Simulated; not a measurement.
# CoP2O2H4, RPBE +U: a self-consistent calculation at fixed positions

Program: an electronic-structure code (development build), plane waves with its own PAW datasets. The cell is a known structure type with other elements put in, at an estimated volume. It was generated, and needn't be a real material.

## Input

Lengths are in Å, energies in eV and positions fractional. Keys for the starting density, mixing and convergence are left out.

```yaml
crystal:
  lattice:
    - [3.41843692, 3.94570712, 0.0]
    - [3.41843692, -3.94570712, 0.0]
    - [0.5013042, 0.0, -3.322565]
  atoms:
    - { symbol: Co, position: [0.0, 0.0, 0.0], spin: 3.0 }
    - { symbol: P, position: [0.23723, 0.23723, 0.4412], spin: 0.0 }
    - { symbol: P, position: [0.76277, 0.76277, 0.5588], spin: 0.0 }
    - { symbol: O, position: [0.2342, 0.7658, 0.0], spin: 0.0 }
    - { symbol: O, position: [0.7658, 0.2342, 0.0], spin: 0.0 }
    - { symbol: H, position: [0.40955, 0.80195, 0.977], spin: 0.0 }
    - { symbol: H, position: [0.19805, 0.59045, 0.023], spin: 0.0 }
    - { symbol: H, position: [0.59045, 0.19805, 0.023], spin: 0.0 }
    - { symbol: H, position: [0.80195, 0.40955, 0.977], spin: 0.0 }
kpoints:
  mp_grid: { grid: [4, 4, 5], shift: [0.0, 0.0, 0.0] }
magnetization:
  spin_polarized: true
scf:
  occupations: { method: cold, width: 0.0293 }
hamiltonian:
  pseudopotentials: { kind: paw }
  xc: rpbe
  hubbard:
    projectors: all-electron-ortho-atomic
    sites: [{ species: Co, l: d, u_eff: 4.69 }]
basis:
  ecutwfc: 420
```

## Result

- Free energy: -7843.6961 eV per cell, -871.5218 eV per atom (its zero depends on the PAW datasets)
- Energy extrapolated to zero smearing: -7843.6958 eV per cell
- Valence electrons: 43
- k-points at the start of the run: 42 (the crystal's symmetry wasn't imposed)
- Spin: collinear
- Total spin moment of the cell: about 0.0 μB

Electrons near each atom are the smooth valence density's integral over a sphere (radii in Å: Co 1.39, P 1.39, O 0.95, H 0.66). The spheres may overlap, only waves up to 11 Å⁻¹ are summed, and the values aren't ionic charges. The spin moments are the program's own, from other spheres that don't overlap.

| Atom | Electrons | Spin moment, μB |
|---|---|---|
| Co 1 | 17.64 | 0.00 |
| P 2 | 4.29 | -0.26 |
| P 3 | 4.29 | 0.24 |
| O 4 | 6.19 | 0.00 |
| O 5 | 6.19 | 0.00 |
| H 6 | 1.25 | 0.00 |
| H 7 | 1.25 | 0.00 |
| H 8 | 1.25 | 0.00 |
| H 9 | 1.25 | 0.00 |

Eigenvalues of the Hubbard occupation matrices (spin up; spin down):

- Co 1 3d: 0.34 0.68 0.95 0.96 0.97; 0.34 0.68 0.95 0.96 0.97

Long-wave Fourier components of the smooth valence density, as its integral over the cell times exp(-iG·r), in electrons:

| h k l | d, Å | Re | Im |
|---|---|---|---|
| 1 0 0 | 5.134 | 16.0 | 0.00 |
| 0 1 0 | 5.134 | 16.0 | 0.00 |
| 1 -1 0 | 3.946 | 7.67 | 0.00 |
| 1 1 0 | 3.380 | 19.2 | 0.00 |
| 0 0 1 | 3.323 | 20.7 | 0.00 |
| 0 1 1 | 2.946 | 11.3 | 0.00 |
| 1 0 1 | 2.946 | 11.3 | 0.00 |
| 0 1 -1 | 2.655 | 12.9 | 0.00 |
| 1 0 -1 | 2.655 | 12.9 | 0.00 |
| 1 1 1 | 2.569 | 22.1 | 0.00 |
| 2 0 0 | 2.567 | 0.96 | 0.00 |
| 0 2 0 | 2.567 | 0.96 | 0.00 |
| 1 -1 1 | 2.542 | 0.36 | 0.00 |
| 1 -1 -1 | 2.542 | 0.36 | 0.00 |

This state isn't known to be the ground state.
